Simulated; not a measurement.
# Cd2Se2, PBE: a self-consistent calculation at fixed positions

Program: an electronic-structure code (development build), plane waves with its own PAW datasets. The cell is a known structure type with other elements put in, then strained and with its atoms displaced. It was generated, and needn't be a real material.

## Input

Lengths are in Å, energies in eV and positions fractional. Keys for the starting density, mixing and convergence are left out.

```yaml
crystal:
  lattice:
    - [2.152896, 3.605573, 0.050083]
    - [-2.244554, 3.658491, 0.0439]
    - [0.010144, 0.089026, 7.149706]
  atoms:
    - { symbol: Cd, position: [0.331324, 0.351512, 0.044553] }
    - { symbol: Cd, position: [0.717741, 0.664778, 0.475208] }
    - { symbol: Se, position: [0.298918, 0.339645, 0.401872] }
    - { symbol: Se, position: [0.652143, 0.712481, 0.874845] }
kpoints:
  mp_grid: { grid: [5, 5, 3], shift: [0.5, 0.5, 0.0] }
magnetization:
  spin_polarized: false
scf:
  occupations: { method: fermi_dirac }
  lower_state_search: "off"
hamiltonian:
  pseudopotentials: { kind: paw }
  xc: pbe
basis:
  ecutwfc: 420
```

## Result

- Free energy: -27448.5676 eV per cell, -6862.1419 eV per atom (its zero depends on the PAW datasets)
- Energy extrapolated to zero smearing: -27448.5672 eV per cell
- Valence electrons: 72
- k-points at the start of the run: 38
- Spin: not polarised

Electrons near each atom are the smooth valence density's integral over a sphere (radii in Å: Cd 1.40, Se 1.40). The spheres may overlap, only waves up to 11 Å⁻¹ are summed, and the values aren't ionic charges.

| Atom | Electrons |
|---|---|
| Cd 1 | 18.69 |
| Cd 2 | 18.88 |
| Se 3 | 15.31 |
| Se 4 | 14.96 |

Long-wave Fourier components of the smooth valence density, as its integral over the cell times exp(-iG·r), in electrons:

| h k l | d, Å | Re | Im |
|---|---|---|---|
| 0 0 1 | 7.148 | -2.01 | -5.91 |
| 0 1 0 | 3.803 | -26.5 | 2.43 |
| 1 0 0 | 3.720 | -21.3 | -0.11 |
| 1 1 0 | 3.630 | -33.1 | 3.76 |
| 0 0 2 | 3.574 | 30.7 | 20.2 |
| 0 1 1 | 3.372 | -12.9 | -2.03 |
| 0 1 -1 | 3.343 | 17.2 | -12.4 |
| 1 0 1 | 3.322 | -20.1 | -10.4 |
| 1 0 -1 | 3.279 | 8.58 | -9.71 |
| 1 1 1 | 3.271 | 18.7 | 10.8 |
| 1 1 -1 | 3.204 | -7.72 | 6.31 |
| 0 1 2 | 2.618 | -23.9 | -6.43 |
| 1 0 2 | 2.598 | -16.7 | -6.77 |
| 0 1 -2 | 2.591 | -3.66 | 4.23 |

This state isn't known to be the ground state.
